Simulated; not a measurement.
# S8CuFeCr4, PBE: a self-consistent calculation at fixed positions

Program: an electronic-structure code (development build), plane waves with its own PAW datasets. The cell is strained, with displaced atoms. It was generated, and needn't be a real material.

## Input

Lengths are in Å, energies in eV and positions fractional. Keys for the starting density, mixing and convergence are left out.

```yaml
crystal:
  lattice:
    - [-0.015055, 4.820398, 4.818807]
    - [4.800187, -0.026537, 4.830289]
    - [4.798774, 4.830468, -0.025125]
  atoms:
    - { symbol: S, position: [0.643575, 0.607238, 0.620426] }
    - { symbol: S, position: [0.162843, 0.646153, 0.596075] }
    - { symbol: S, position: [0.606237, 0.650392, 0.127739] }
    - { symbol: S, position: [0.632427, 0.149994, 0.607317] }
    - { symbol: S, position: [0.145051, 0.127739, 0.120123] }
    - { symbol: S, position: [0.620607, 0.151331, 0.124287] }
    - { symbol: S, position: [0.137093, 0.131683, 0.628118] }
    - { symbol: S, position: [0.126627, 0.59119, 0.136659] }
    - { symbol: Cu, position: [0.744693, 0.765007, 0.72626] }
    - { symbol: Fe, position: [0.039523, 0.97508, 0.97257] }
    - { symbol: Cr, position: [0.342057, 0.398612, 0.409326] }
    - { symbol: Cr, position: [0.908675, 0.367165, 0.371879] }
    - { symbol: Cr, position: [0.371915, 0.401847, 0.869832] }
    - { symbol: Cr, position: [0.382334, 0.912789, 0.403003] }
kpoints:
  mp_grid: { grid: [3, 3, 3], shift: [0.5, 0.0, 0.0] }
magnetization:
  spin_polarized: false
scf:
  occupations: { method: fermi_dirac }
  lower_state_search: "off"
hamiltonian:
  pseudopotentials: { kind: paw }
  xc: pbe
basis:
  ecutwfc: 420
```

## Result

- Free energy: -31837.2006 eV per cell, -2274.0858 eV per atom (its zero depends on the PAW datasets)
- Energy extrapolated to zero smearing: -31836.9131 eV per cell
- Valence electrons: 139
- k-points at the start of the run: 14
- Spin: not polarised

Electrons near each atom are the smooth valence density's integral over a sphere (radii in Å: S 1.32, Cu 1.40, Fe 1.40, Cr 1.40). The spheres may overlap, only waves up to 11 Å⁻¹ are summed, and the values aren't ionic charges.

| Atom | Electrons |
|---|---|
| S 1 | 5.69 |
| S 2 | 5.60 |
| S 3 | 5.29 |
| S 4 | 5.48 |
| S 5 | 5.40 |
| S 6 | 5.37 |
| S 7 | 5.98 |
| S 8 | 5.75 |
| Cu 9 | 19.16 |
| Fe 10 | 16.30 |
| Cr 11 | 13.75 |
| Cr 12 | 13.73 |
| Cr 13 | 13.67 |
| Cr 14 | 13.68 |

Long-wave Fourier components of the smooth valence density, as its integral over the cell times exp(-iG·r), in electrons:

| h k l | d, Å | Re | Im |
|---|---|---|---|
| 0 1 0 | 5.589 | -3.08 | 1.07 |
| 0 0 1 | 5.587 | -9.98 | 4.91 |
| 1 0 0 | 5.572 | -2.17 | -8.05 |
| 1 1 1 | 5.549 | 3.04 | 5.94 |
| 1 0 1 | 4.839 | -2.56 | -4.14 |
| 1 1 0 | 4.837 | -6.38 | -0.25 |
| 0 1 1 | 4.807 | -5.89 | 3.83 |
| 0 1 -1 | 3.434 | 27.3 | -1.23 |
| 1 -1 0 | 3.416 | 26.0 | 3.06 |
| 1 0 -1 | 3.414 | 25.8 | 0.89 |
| 2 1 1 | 3.408 | 26.8 | -0.91 |
| 1 2 1 | 3.405 | 29.4 | 5.08 |
| 1 1 2 | 3.404 | 25.3 | 4.63 |
| 1 -1 1 | 2.924 | 22.2 | 24.5 |

This state isn't known to be the ground state.
